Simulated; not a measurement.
# HSiGaCa, a composed functional: a self-consistent calculation at fixed positions

Program: an electronic-structure code (development build), plane waves with its own PAW datasets. The cell is strained, with displaced atoms. It was generated, and needn't be a real material.

## Input

Lengths are in Å, energies in eV and positions fractional. Keys for the starting density, mixing and convergence are left out.

```yaml
crystal:
  lattice:
    - [4.104283, -0.000648, -0.036476]
    - [-2.052703, 3.57382, 0.041641]
    - [-0.042465, 0.03146, 4.900333]
  atoms:
    - { symbol: H, position: [0.634252, 0.273357, 0.920952] }
    - { symbol: Si, position: [0.334409, 0.685994, 0.448349] }
    - { symbol: Ga, position: [0.643854, 0.349095, 0.581424] }
    - { symbol: Ca, position: [0.016619, 0.989682, 0.970852] }
kpoints:
  mp_grid: { grid: [3, 3, 2], shift: [0, 0, 0] }
magnetization:
  spin_polarized: false
scf:
  occupations: { method: gaussian, width: 0.1553 }
hamiltonian:
  pseudopotentials: { kind: paw }
  xc:
    exchange: pbe
    correlation: pbe
    exx: [{ coeff: 0.202, omega: 0.819 }, { coeff: 0.106 }]
basis:
  ecutwfc: 420
```

## Result

The hybrid ran on the mesh above. Its free energy and density were then corrected to a 5×5×4 mesh, by adding the change that a PBE run showed between the two meshes.

- Free energy: -6254.2396 eV per cell, -1563.5599 eV per atom (its zero depends on the PAW datasets)
- Valence electrons: 28
- k-points at the start of the run: 10
- Spin: not polarised

Electrons near each atom are the smooth valence density's integral over a sphere (radii in Å: H 0.66, Si 1.40, Ga 1.40, Ca 1.40). The spheres may overlap, only waves up to 11 Å⁻¹ are summed, and the values aren't ionic charges.

| Atom | Electrons |
|---|---|
| H 1 | 0.69 |
| Si 2 | 3.33 |
| Ga 3 | 12.33 |
| Ca 4 | 8.40 |

Long-wave Fourier components of the smooth valence density, as its integral over the cell times exp(-iG·r), in electrons:

| h k l | d, Å | Re | Im |
|---|---|---|---|
| 0 0 1 | 4.899 | -3.85 | 6.43 |
| 0 1 0 | 3.573 | -0.25 | -6.87 |
| 1 -1 0 | 3.559 | 1.93 | -9.83 |
| 1 0 0 | 3.559 | -1.24 | 6.23 |
| 1 -1 -1 | 2.910 | 2.67 | 5.60 |
| 0 1 1 | 2.905 | 14.2 | 3.75 |
| 1 0 -1 | 2.891 | 14.0 | -3.65 |
| 0 1 -1 | 2.869 | 5.94 | 6.68 |
| 1 0 1 | 2.867 | 6.22 | -7.19 |
| 1 -1 1 | 2.850 | 12.3 | 5.11 |
| 0 0 2 | 2.450 | 9.20 | -4.49 |
| 1 -2 0 | 2.060 | 10.8 | 1.25 |
| 1 1 0 | 2.060 | 11.3 | 0.44 |
| 2 -1 0 | 2.052 | 10.6 | 1.67 |

This state isn't known to be the ground state.
